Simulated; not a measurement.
# Ru2Al2F8, r2SCAN +U: a self-consistent calculation at fixed positions

Program: an electronic-structure code (development build), plane waves with its own PAW datasets. The cell is a known structure type with other elements put in, then strained and with its atoms displaced. It was generated, and needn't be a real material.

## Input

Lengths are in Å, energies in eV and positions fractional. Keys for the starting density, mixing and convergence are left out.

```yaml
crystal:
  lattice:
    - [3.448633, 0.000876, -0.00844]
    - [1.722504, -7.16309, 0.001587]
    - [0.012312, 0.004093, -5.053275]
  atoms:
    - { symbol: Ru, position: [0.311309, 0.38243, 0.74778] }
    - { symbol: Ru, position: [0.688408, 0.62267, 0.25268] }
    - { symbol: Al, position: [0.081175, 0.833877, 0.754596] }
    - { symbol: Al, position: [0.919389, 0.165032, 0.249271] }
    - { symbol: F, position: [0.166758, 0.66874, 0.490439] }
    - { symbol: F, position: [0.837091, 0.333541, 0.991404] }
    - { symbol: F, position: [0.833745, 0.329198, 0.505434] }
    - { symbol: F, position: [0.172802, 0.668181, 0.001808] }
    - { symbol: F, position: [0.999812, 0.004755, 0.00411] }
    - { symbol: F, position: [0.001997, 0.002626, 0.499176] }
    - { symbol: F, position: [0.582767, 0.83355, 0.748665] }
    - { symbol: F, position: [0.410952, 0.168123, 0.24772] }
kpoints:
  mp_grid: { grid: [5, 3, 4], shift: [0.0, 0.5, 0.5] }
magnetization:
  spin_polarized: false
scf:
  occupations: { method: fermi_dirac, width: 0.04 }
  lower_state_search: "off"
hamiltonian:
  pseudopotentials: { kind: paw }
  xc: r2scan
  hubbard:
    projectors: all-electron-ortho-atomic
    sites: [{ species: Ru, l: d, u_eff: 0.64 }]
basis:
  ecutwfc: 500
```

## Result

- Free energy: -19341.5329 eV per cell, -1611.7944 eV per atom (its zero depends on the PAW datasets)
- Energy extrapolated to zero smearing: -19341.4956 eV per cell
- Valence electrons: 94
- k-points at the start of the run: 30
- Spin: not polarised

Electrons near each atom are the smooth valence density's integral over a sphere (radii in Å: Ru 1.40, Al 1.40, F 0.96). The spheres may overlap, only waves up to 11 Å⁻¹ are summed, and the values aren't ionic charges.

| Atom | Electrons |
|---|---|
| Ru 1 | 14.98 |
| Ru 2 | 14.99 |
| Al 3 | 5.79 |
| Al 4 | 6.20 |
| F 5 | 6.85 |
| F 6 | 6.85 |
| F 7 | 6.86 |
| F 8 | 6.86 |
| F 9 | 6.92 |
| F 10 | 6.91 |
| F 11 | 6.91 |
| F 12 | 6.92 |

Eigenvalues of the Hubbard occupation matrices (for one spin):

- Ru 1 4d: 0.14 0.49 0.98 0.98 0.99
- Ru 2 4d: 0.14 0.51 0.98 0.98 0.99

Long-wave Fourier components of the smooth valence density, as its integral over the cell times exp(-iG·r), in electrons:

| h k l | d, Å | Re | Im |
|---|---|---|---|
| 0 1 0 | 7.163 | -12.0 | -0.02 |
| 0 0 1 | 5.053 | -0.33 | -0.12 |
| 0 1 -1 | 4.132 | -4.74 | 0.35 |
| 0 1 1 | 4.126 | 5.00 | -0.60 |
| 0 2 0 | 3.582 | -5.82 | -0.56 |
| 1 0 0 | 3.353 | 6.00 | -0.44 |
| 1 1 0 | 3.353 | 6.52 | -0.57 |
| 0 2 -1 | 2.924 | 29.7 | -0.58 |
| 0 2 1 | 2.920 | -29.2 | 0.39 |
| 1 0 1 | 2.801 | 11.2 | -0.40 |
| 1 1 1 | 2.799 | -11.6 | 0.09 |
| 1 -1 0 | 2.796 | 6.60 | 0.83 |
| 1 2 0 | 2.795 | 6.12 | -0.76 |
| 1 1 -1 | 2.788 | 11.6 | -0.33 |

This state isn't known to be the ground state.
